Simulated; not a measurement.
# S, PBE: a self-consistent calculation at fixed positions

Program: an electronic-structure code (development build), plane waves with its own PAW datasets. The system is an isolated atom, molecule or cluster in a periodic box.

## Input

Lengths are in Å, energies in eV and positions fractional. Keys for the starting density, mixing and convergence are left out.

```yaml
crystal:
  lattice:
    - [9.596928, 0.0, 0.0]
    - [0.0, 5.257944, 0.0]
    - [0.0, 0.0, 9.546904]
  atoms:
    - { symbol: S, position: [0.632819, 0.378151, 0.755269] }
kpoints:
  mp_grid: { grid: [1, 1, 1], shift: [0.0, 0.0, 0.0] }
magnetization:
  spin_polarized: false
scf:
  occupations: { method: fermi_dirac }
  lower_state_search: "off"
hamiltonian:
  pseudopotentials: { kind: paw }
  xc: pbe
basis:
  ecutwfc: 420
```

## Result

- Free energy: -898.2732 eV per cell, -898.2732 eV per atom (its zero depends on the PAW datasets)
- Energy extrapolated to zero smearing: -898.0831 eV per cell
- Valence electrons: 6
- k-points at the start of the run: 1
- Spin: not polarised

Electrons near each atom are the smooth valence density's integral over a sphere (radii in Å: S 1.32). The spheres may overlap, only waves up to 11 Å⁻¹ are summed, and the values aren't ionic charges.

| Atom | Electrons |
|---|---|
| S 1 | 4.70 |

Long-wave Fourier components of the smooth valence density, as its integral over the cell times exp(-iG·r), in electrons:

| h k l | d, Å | Re | Im |
|---|---|---|---|
| 1 0 0 | 9.597 | -3.68 | 4.06 |
| 0 0 1 | 9.547 | 0.18 | 5.47 |
| 1 0 1 | 6.768 | -3.81 | -3.23 |
| 1 0 -1 | 6.768 | 3.59 | 3.48 |
| 0 1 0 | 5.258 | -3.25 | -3.12 |
| 2 0 0 | 4.798 | -0.41 | -4.17 |
| 0 0 2 | 4.774 | -4.17 | 0.28 |
| 1 1 0 | 4.611 | 4.11 | -0.28 |
| 1 -1 0 | 4.611 | -0.12 | -4.12 |
| 0 1 1 | 4.606 | 2.76 | -3.06 |
| 0 1 -1 | 4.606 | -2.95 | 2.87 |
| 2 0 1 | 4.287 | 3.81 | -0.50 |
| 2 0 -1 | 4.287 | -3.83 | 0.25 |
| 1 0 2 | 4.274 | 2.38 | -3.00 |

This state isn't known to be the ground state.
